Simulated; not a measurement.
# Mo6Te8, PBE: a self-consistent calculation at fixed positions

Program: an electronic-structure code (development build), plane waves with its own PAW datasets. The cell is a slab in vacuum. It was generated, and needn't be a real material.

## Input

Lengths are in Å, energies in eV and positions fractional. Keys for the starting density, mixing and convergence are left out.

```yaml
crystal:
  lattice:
    - [9.784078, 0.0, 0.0]
    - [-0.332691, -7.076381, 0.0]
    - [0.0, 0.0, 14.348404]
  atoms:
    - { symbol: Mo, position: [0.265247, 0.250175, 0.132202] }
    - { symbol: Mo, position: [0.415193, 0.958058, 0.1167] }
    - { symbol: Mo, position: [0.35732, 0.075016, 0.28251] }
    - { symbol: Mo, position: [0.232761, 0.74435, 0.220732] }
    - { symbol: Mo, position: [0.075215, 0.04922, 0.241496] }
    - { symbol: Mo, position: [0.149113, 0.908078, 0.069422] }
    - { symbol: Te, position: [0.542016, 0.290327, 0.174563] }
    - { symbol: Te, position: [0.961867, 0.710033, 0.171961] }
    - { symbol: Te, position: [0.307158, 0.616449, 0.048305] }
    - { symbol: Te, position: [0.678852, 0.869692, 0.043448] }
    - { symbol: Te, position: [0.994965, 0.243702, 0.085381] }
    - { symbol: Te, position: [0.189968, 0.3777, 0.310926] }
    - { symbol: Te, position: [0.827768, 0.121596, 0.314107] }
    - { symbol: Te, position: [0.503181, 0.755072, 0.267112] }
kpoints:
  mp_grid: { grid: [2, 3, 1], shift: [0.0, 0.0, 0.0] }
magnetization:
  spin_polarized: false
scf:
  occupations: { method: fermi_dirac }
  lower_state_search: "off"
hamiltonian:
  pseudopotentials: { kind: paw }
  xc: pbe
basis:
  ecutwfc: 420
```

## Result

- Free energy: -85571.9168 eV per cell, -6112.2798 eV per atom (its zero depends on the PAW datasets)
- Energy extrapolated to zero smearing: -85571.6698 eV per cell
- Valence electrons: 212
- k-points at the start of the run: 4
- Spin: not polarised

Electrons near each atom are the smooth valence density's integral over a sphere (radii in Å: Mo 1.40, Te 1.40). The spheres may overlap, only waves up to 11 Å⁻¹ are summed, and the values aren't ionic charges.

| Atom | Electrons |
|---|---|
| Mo 1 | 12.76 |
| Mo 2 | 12.82 |
| Mo 3 | 12.72 |
| Mo 4 | 12.78 |
| Mo 5 | 12.71 |
| Mo 6 | 12.75 |
| Te 7 | 14.11 |
| Te 8 | 14.13 |
| Te 9 | 14.23 |
| Te 10 | 13.94 |
| Te 11 | 14.11 |
| Te 12 | 14.18 |
| Te 13 | 13.98 |
| Te 14 | 14.14 |

Long-wave Fourier components of the smooth valence density, as its integral over the cell times exp(-iG·r), in electrons:

| h k l | d, Å | Re | Im |
|---|---|---|---|
| 0 0 1 | 14.348 | 76.1 | -154 |
| 1 0 0 | 9.773 | 1.02 | -52.3 |
| 1 0 1 | 8.078 | -41.5 | -20.8 |
| 1 0 -1 | 8.078 | 39.2 | -19.0 |
| 0 0 2 | 7.174 | -47.1 | -63.8 |
| 0 1 0 | 7.076 | 37.8 | 0.75 |
| 0 1 1 | 6.346 | 5.63 | -11.7 |
| 0 1 -1 | 6.346 | 19.3 | 43.7 |
| 1 -1 0 | 5.864 | -0.31 | 20.9 |
| 1 0 2 | 5.783 | -19.3 | 16.1 |
| 1 0 -2 | 5.783 | 22.8 | 16.0 |
| 1 1 0 | 5.608 | 0.54 | -5.93 |
| 1 -1 1 | 5.428 | 3.76 | 0.45 |
| 1 -1 -1 | 5.428 | -6.78 | 0.46 |

This state isn't known to be the ground state.
